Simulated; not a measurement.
# Li12La4Tl8, r2SCAN: a self-consistent calculation at fixed positions

Program: an electronic-structure code (development build), plane waves with its own PAW datasets. The cell is a slab in vacuum. It was generated, and needn't be a real material.

## Input

Lengths are in Å, energies in eV and positions fractional. Keys for the starting density, mixing and convergence are left out.

```yaml
crystal:
  lattice:
    - [4.710545, 0.0, 0.0]
    - [0.110328, 7.627064, 0.0]
    - [0.0, 0.0, 31.48408443]
  atoms:
    - { symbol: Li, position: [0.438234, 0.657328, 0.31232542] }
    - { symbol: Li, position: [0.951143, 0.630296, 0.43662429] }
    - { symbol: Li, position: [0.489892, 0.621949, 0.56262668] }
    - { symbol: Li, position: [0.006662, 0.609208, 0.68443483] }
    - { symbol: Li, position: [0.938701, 0.339994, 0.35887375] }
    - { symbol: Li, position: [0.43867, 0.330868, 0.4792811] }
    - { symbol: Li, position: [0.969092, 0.305593, 0.59980844] }
    - { symbol: Li, position: [0.557916, 0.341045, 0.73002232] }
    - { symbol: Li, position: [0.919872, 0.482224, 0.27020312] }
    - { symbol: Li, position: [0.449941, 0.502355, 0.39476015] }
    - { symbol: Li, position: [0.979869, 0.495243, 0.52175065] }
    - { symbol: Li, position: [0.564698, 0.460347, 0.64640949] }
    - { symbol: La, position: [0.941728, 0.976924, 0.26997768] }
    - { symbol: La, position: [0.455862, 0.998099, 0.39267758] }
    - { symbol: La, position: [0.960057, 0.984857, 0.51812092] }
    - { symbol: La, position: [0.524041, 0.966763, 0.64457145] }
    - { symbol: Tl, position: [0.43998, 0.25297, 0.30911202] }
    - { symbol: Tl, position: [0.955733, 0.234696, 0.43721697] }
    - { symbol: Tl, position: [0.504298, 0.219093, 0.56139677] }
    - { symbol: Tl, position: [0.023654, 0.216152, 0.68408849] }
    - { symbol: Tl, position: [0.938539, 0.760383, 0.35417592] }
    - { symbol: Tl, position: [0.479954, 0.735892, 0.48078735] }
    - { symbol: Tl, position: [0.986446, 0.69772, 0.60656066] }
    - { symbol: Tl, position: [0.516064, 0.693134, 0.72969326] }
kpoints:
  mp_grid: { grid: [4, 3, 1], shift: [0.0, 0.0, 0.0] }
magnetization:
  spin_polarized: false
scf:
  occupations: { method: fermi_dirac }
  lower_state_search: "off"
hamiltonian:
  pseudopotentials: { kind: paw }
  xc: r2scan
efield:
  axis: 3
  dipole_correction: true
basis:
  ecutwfc: 500
```

## Result

- Free energy: -119192.0833 eV per cell, -4966.3368 eV per atom (its zero depends on the PAW datasets)
- Energy extrapolated to zero smearing: -119191.8010 eV per cell
- Valence electrons: 184
- k-points at the start of the run: 7
- Spin: not polarised

Electrons near each atom are the smooth valence density's integral over a sphere (radii in Å: Li 1.40, La 1.40, Tl 1.40). The spheres may overlap, only waves up to 11 Å⁻¹ are summed, and the values aren't ionic charges.

| Atom | Electrons |
|---|---|
| Li 1 | 2.60 |
| Li 2 | 2.68 |
| Li 3 | 2.69 |
| Li 4 | 2.74 |
| Li 5 | 2.68 |
| Li 6 | 2.69 |
| Li 7 | 2.77 |
| Li 8 | 2.52 |
| Li 9 | 2.38 |
| Li 10 | 2.51 |
| Li 11 | 2.54 |
| Li 12 | 2.59 |
| La 13 | 8.11 |
| La 14 | 8.16 |
| La 15 | 8.16 |
| La 16 | 8.14 |
| Tl 17 | 11.36 |
| Tl 18 | 11.44 |
| Tl 19 | 11.44 |
| Tl 20 | 11.35 |
| Tl 21 | 11.45 |
| Tl 22 | 11.40 |
| Tl 23 | 11.41 |
| Tl 24 | 11.26 |

Long-wave Fourier components of the smooth valence density, as its integral over the cell times exp(-iG·r), in electrons:

| h k l | d, Å | Re | Im |
|---|---|---|---|
| 0 0 1 | 31.484 | -117 | 0.90 |
| 0 0 2 | 15.742 | -0.03 | -0.48 |
| 0 0 3 | 10.495 | 37.8 | -0.29 |
| 0 0 4 | 7.871 | -0.33 | -0.36 |
| 0 1 0 | 7.627 | 10.4 | 0.60 |
| 0 1 1 | 7.413 | -13.4 | -8.99 |
| 0 1 -1 | 7.413 | -2.51 | 10.5 |
| 0 1 2 | 6.864 | 2.26 | 2.21 |
| 0 1 -2 | 6.864 | 3.16 | -3.64 |
| 0 0 5 | 6.297 | -21.8 | 0.97 |
| 0 1 3 | 6.170 | 7.53 | 4.27 |
| 0 1 -3 | 6.170 | -5.09 | -8.19 |
| 0 1 4 | 5.477 | -1.43 | -0.81 |
| 0 1 -4 | 5.477 | -2.48 | 0.45 |

This state isn't known to be the ground state.
